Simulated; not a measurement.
# O4Bi2K2, r2SCAN: a self-consistent calculation at fixed positions

Program: an electronic-structure code (development build), plane waves with its own PAW datasets. The cell is strained, with displaced atoms. It was generated, and needn't be a real material.

## Input

Lengths are in Å, energies in eV and positions fractional. Keys for the starting density, mixing and convergence are left out.

```yaml
crystal:
  lattice:
    - [4.007983, 4.011408, 0.002984]
    - [3.97619, -3.979905, -0.008604]
    - [3.489436, 0.006568, -4.984851]
  atoms:
    - { symbol: O, position: [0.581993, 0.928041, 0.710024] }
    - { symbol: O, position: [0.109778, 0.418066, 0.765027] }
    - { symbol: O, position: [0.444071, 0.096561, 0.301285] }
    - { symbol: O, position: [0.946112, 0.483279, 0.284338] }
    - { symbol: Bi, position: [0.179835, 0.924114, 0.714371] }
    - { symbol: Bi, position: [0.858642, 0.145958, 0.240226] }
    - { symbol: K, position: [0.576137, 0.325724, 0.795976] }
    - { symbol: K, position: [0.345116, 0.559791, 0.271328] }
kpoints:
  mp_grid: { grid: [4, 4, 4], shift: [0.5, 0.5, 0.5] }
magnetization:
  spin_polarized: false
scf:
  occupations: { method: fermi_dirac }
  lower_state_search: "off"
hamiltonian:
  pseudopotentials: { kind: paw }
  xc: r2scan
basis:
  ecutwfc: 500
```

## Result

- Free energy: -30180.3735 eV per cell, -3772.5467 eV per atom (its zero depends on the PAW datasets)
- Energy extrapolated to zero smearing: -30180.3734 eV per cell
- Valence electrons: 72
- k-points at the start of the run: 32
- Spin: not polarised

Electrons near each atom are the smooth valence density's integral over a sphere (radii in Å: O 0.95, Bi 1.40, K 1.40). The spheres may overlap, only waves up to 11 Å⁻¹ are summed, and the values aren't ionic charges.

| Atom | Electrons |
|---|---|
| O 1 | 5.58 |
| O 2 | 5.51 |
| O 3 | 5.68 |
| O 4 | 5.60 |
| Bi 5 | 12.62 |
| Bi 6 | 12.75 |
| K 7 | 7.92 |
| K 8 | 7.99 |

Long-wave Fourier components of the smooth valence density, as the integral over the cell of the density times exp(-iG·r), in electrons:

| h k l | d, Å | Re | Im |
|---|---|---|---|
| 1 0 0 | 5.080 | 1.41 | -4.86 |
| 0 1 0 | 5.040 | 6.31 | -11.5 |
| 0 0 1 | 4.982 | -4.54 | -0.25 |
| 1 0 1 | 4.771 | 10.8 | -1.48 |
| 0 1 1 | 4.753 | -12.2 | 3.77 |
| 1 -1 0 | 3.996 | -14.2 | 3.42 |
| 1 1 1 | 3.972 | 6.49 | -1.29 |
| 1 1 0 | 3.269 | 5.62 | 1.15 |
| 1 -1 -1 | 3.122 | -11.0 | -2.12 |
| 1 -1 1 | 3.113 | 15.4 | 4.12 |
| 1 1 2 | 2.965 | -9.49 | -4.13 |
| 1 0 -1 | 2.960 | -6.67 | 5.97 |
| 0 1 -1 | 2.948 | 3.26 | -7.64 |
| 2 0 1 | 2.828 | 34.0 | -3.11 |

This state isn't known to be the ground state.
